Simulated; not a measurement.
# YTaBa2O6, PBE: a self-consistent calculation at fixed positions

Program: an electronic-structure code (development build), plane waves with its own PAW datasets. The cell is disordered. It was generated, and needn't be a real material.

## Input

Lengths are in Å, energies in eV and positions fractional. Keys for the starting density, mixing and convergence are left out.

```yaml
crystal:
  lattice:
    - [5.067635, 0.671051, 0.093497]
    - [0.232445, 6.222616, -0.12646]
    - [-0.505626, 0.641705, 5.323812]
  atoms:
    - { symbol: "Y", position: [0.459831, 0.303909, 0.713276] }
    - { symbol: Ta, position: [0.509848, 0.616802, 0.243978] }
    - { symbol: Ba, position: [0.987683, 0.809128, 0.516018] }
    - { symbol: Ba, position: [0.069394, 0.303984, 0.18896] }
    - { symbol: O, position: [0.772255, 0.591712, 0.861411] }
    - { symbol: O, position: [0.337669, 0.835494, 0.877311] }
    - { symbol: O, position: [0.498029, 0.689553, 0.662797] }
    - { symbol: O, position: [0.482205, 0.951854, 0.544089] }
    - { symbol: O, position: [0.7154, 0.066744, 0.065166] }
    - { symbol: O, position: [0.650116, 0.161995, 0.343546] }
kpoints:
  mp_grid: { grid: [4, 3, 4], shift: [0.5, 0.0, 0.0] }
magnetization:
  spin_polarized: false
scf:
  occupations: { method: cold, width: 0.0188 }
  lower_state_search: "off"
hamiltonian:
  pseudopotentials: { kind: paw }
  xc: pbe
basis:
  ecutwfc: 420
```

## Result

- Free energy: -29071.7364 eV per cell, -2907.1736 eV per atom (its zero depends on the PAW datasets)
- Energy extrapolated to zero smearing: -29071.7364 eV per cell
- Valence electrons: 80
- k-points at the start of the run: 24
- Spin: not polarised

Electrons near each atom are the smooth valence density's integral over a sphere (radii in Å: Y 1.40, Ta 1.40, Ba 1.40, O 0.95). The spheres may overlap, only waves up to 11 Å⁻¹ are summed, and the values aren't ionic charges.

| Atom | Electrons |
|---|---|
| Y 1 | 8.88 |
| Ta 2 | 10.94 |
| Ba 3 | 7.52 |
| Ba 4 | 7.52 |
| O 5 | 5.51 |
| O 6 | 5.48 |
| O 7 | 5.58 |
| O 8 | 5.52 |
| O 9 | 5.47 |
| O 10 | 5.50 |

Long-wave Fourier components of the smooth valence density, as the integral over the cell of the density times exp(-iG·r), in electrons:

| h k l | d, Å | Re | Im |
|---|---|---|---|
| 0 1 0 | 6.105 | -1.12 | 6.59 |
| 0 0 1 | 5.346 | -4.26 | -0.43 |
| 1 0 0 | 5.025 | -22.2 | 6.16 |
| 1 1 0 | 4.262 | 3.83 | -3.02 |
| 0 1 1 | 4.254 | -11.2 | -3.33 |
| 0 1 -1 | 3.824 | 3.20 | -3.32 |
| 1 0 -1 | 3.810 | -0.19 | 7.82 |
| 1 -1 0 | 3.585 | -1.62 | 4.51 |
| 1 0 1 | 3.529 | 9.13 | -3.05 |
| 1 1 1 | 3.348 | 1.60 | -10.2 |
| 1 1 -1 | 3.317 | -0.79 | -1.85 |
| 1 -1 -1 | 3.154 | -13.9 | 3.31 |
| 0 2 0 | 3.052 | -7.35 | -6.57 |
| 1 2 0 | 2.838 | 14.9 | 13.7 |

This state isn't known to be the ground state.
